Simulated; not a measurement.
# S3In2, HSE06: a self-consistent calculation at fixed positions

Program: an electronic-structure code (development build), plane waves with its own PAW datasets. The cell is a known structure type with other elements put in, then strained and with its atoms displaced. It was generated, and needn't be a real material.

## Input

Lengths are in Å, energies in eV and positions fractional. Keys for the starting density, mixing and convergence are left out.

```yaml
crystal:
  lattice:
    - [1.976953, 3.425463, -0.030682]
    - [-2.015758, 3.447867, -0.050974]
    - [-1.953705, 1.042637, 9.674931]
  atoms:
    - { symbol: S, position: [0.441048, 0.188428, 0.195535] }
    - { symbol: S, position: [0.637713, 0.79093, 0.761236] }
    - { symbol: In, position: [0.094743, 0.639249, 0.660838] }
    - { symbol: In, position: [0.829984, 0.447314, 0.331131] }
    - { symbol: S, position: [0.02811, 0.976413, 0.019135] }
kpoints:
  mp_grid: { grid: [4, 4, 1], shift: [0, 0, 0] }
magnetization:
  spin_polarized: false
scf:
  occupations: { method: fermi_dirac }
hamiltonian:
  pseudopotentials: { kind: paw }
  xc: hse06
basis:
  ecutwfc: 420
```

## Result

The hybrid ran on the mesh above. Its free energy and density were then corrected to a 5×5×2 mesh, by adding the change that a PBE run showed between the two meshes.

- Free energy: -13906.5841 eV per cell, -2781.3168 eV per atom (its zero depends on the PAW datasets)
- Valence electrons: 44
- k-points at the start of the run: 10
- Spin: not polarised

Electrons near each atom are the smooth valence density's integral over a sphere (radii in Å: S 1.32, In 1.40). The spheres may overlap, only waves up to 11 Å⁻¹ are summed, and the values aren't ionic charges.

| Atom | Electrons |
|---|---|
| S 1 | 5.12 |
| S 2 | 5.69 |
| In 3 | 11.78 |
| In 4 | 11.30 |
| S 5 | 4.87 |

Long-wave Fourier components of the smooth valence density, as its integral over the cell times exp(-iG·r), in electrons:

| h k l | d, Å | Re | Im |
|---|---|---|---|
| 0 0 1 | 9.696 | -4.54 | -0.69 |
| 0 0 2 | 4.848 | -13.1 | -3.57 |
| 0 1 1 | 3.436 | -3.45 | -0.70 |
| 1 1 0 | 3.421 | -4.24 | 0.84 |
| 1 0 0 | 3.410 | 8.97 | 3.49 |
| 0 1 0 | 3.390 | -8.10 | 4.32 |
| 1 0 -1 | 3.346 | -10.1 | -4.37 |
| 1 1 1 | 3.326 | -7.18 | -0.55 |
| 0 0 3 | 3.232 | 15.6 | -1.10 |
| 1 1 -1 | 3.135 | 13.2 | 0.74 |
| 0 1 2 | 3.106 | 12.7 | -4.57 |
| 1 0 1 | 3.103 | 2.92 | 0.76 |
| 0 1 -1 | 3.007 | 20.6 | -3.70 |
| 1 0 -2 | 2.962 | 11.6 | -1.57 |

This state isn't known to be the ground state.
